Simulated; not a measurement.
# C8Gd4Mo4, a composed functional: a self-consistent calculation at fixed positions

Program: an electronic-structure code (development build), plane waves with its own PAW datasets. The cell is a known structure type with other elements put in, at an estimated volume. It was generated, and needn't be a real material.

## Input

Lengths are in Å, energies in eV and positions fractional. Keys for the starting density, mixing and convergence are left out.

```yaml
crystal:
  lattice:
    - [5.834528, 0.0, 0.0]
    - [0.0, 3.370023, 0.0]
    - [0.0, 0.0, 11.388998]
  atoms:
    - { symbol: C, position: [0.153, 0.25, 0.752] }
    - { symbol: C, position: [0.347, 0.75, 0.252] }
    - { symbol: C, position: [0.653, 0.25, 0.748] }
    - { symbol: C, position: [0.847, 0.75, 0.248] }
    - { symbol: C, position: [0.751, 0.25, 0.005] }
    - { symbol: C, position: [0.749, 0.75, 0.505] }
    - { symbol: C, position: [0.251, 0.25, 0.495] }
    - { symbol: C, position: [0.249, 0.75, 0.995] }
    - { symbol: Gd, position: [0.0819, 0.25, 0.1521] }
    - { symbol: Gd, position: [0.4181, 0.75, 0.6521] }
    - { symbol: Gd, position: [0.5819, 0.25, 0.3479] }
    - { symbol: Gd, position: [0.9181, 0.75, 0.8479] }
    - { symbol: Mo, position: [0.4191, 0.25, 0.8986] }
    - { symbol: Mo, position: [0.0809, 0.75, 0.3986] }
    - { symbol: Mo, position: [0.9191, 0.25, 0.6014] }
    - { symbol: Mo, position: [0.5809, 0.75, 0.1014] }
kpoints:
  mp_grid: { grid: [3, 5, 2], shift: [0.5, 0.5, 0.0] }
magnetization:
  spin_polarized: false
scf:
  occupations: { method: cold, width: 0.0566 }
hamiltonian:
  pseudopotentials: { kind: paw }
  xc: { exchange: r2scan, correlation: pbe }
total_charge: -1
basis:
  ecutwfc: 500
```

## Result

- Free energy: -59216.9618 eV per cell, -3701.0601 eV per atom (its zero depends on the PAW datasets)
- Energy extrapolated to zero smearing: -59216.9601 eV per cell
- Valence electrons: 161
- k-points at the start of the run: 12
- Spin: not polarised

Electrons near each atom are the smooth valence density's integral over a sphere (radii in Å: C 1.06, Gd 1.40, Mo 1.40). The spheres may overlap, only waves up to 11 Å⁻¹ are summed, and the values aren't ionic charges.

| Atom | Electrons |
|---|---|
| C 1 | 3.76 |
| C 2 | 3.76 |
| C 3 | 3.76 |
| C 4 | 3.76 |
| C 5 | 3.71 |
| C 6 | 3.71 |
| C 7 | 3.71 |
| C 8 | 3.71 |
| Gd 9 | 16.03 |
| Gd 10 | 16.03 |
| Gd 11 | 16.03 |
| Gd 12 | 16.03 |
| Mo 13 | 12.69 |
| Mo 14 | 12.69 |
| Mo 15 | 12.69 |
| Mo 16 | 12.69 |

Long-wave Fourier components of the smooth valence density, as its integral over the cell times exp(-iG·r), in electrons:

| h k l | d, Å | Re | Im |
|---|---|---|---|
| 0 0 2 | 5.694 | -6.70 | 0.00 |
| 1 0 1 | 5.193 | -1.81 | 0.00 |
| 1 0 -1 | 5.193 | -1.81 | 0.00 |
| 1 0 2 | 4.075 | -4.80 | 0.00 |
| 1 0 -2 | 4.075 | 4.80 | 0.00 |
| 0 1 1 | 3.232 | -6.96 | 0.00 |
| 0 1 -1 | 3.232 | 6.96 | 0.00 |
| 1 0 3 | 3.182 | -27.7 | 0.00 |
| 1 0 -3 | 3.182 | -27.7 | 0.00 |
| 2 0 0 | 2.917 | 24.3 | 0.00 |
| 0 0 4 | 2.847 | -37.0 | 0.00 |
| 1 1 1 | 2.827 | -13.7 | 0.00 |
| 1 1 -1 | 2.827 | -13.7 | 0.00 |
| 1 -1 1 | 2.827 | 13.7 | 0.00 |

This state isn't known to be the ground state.
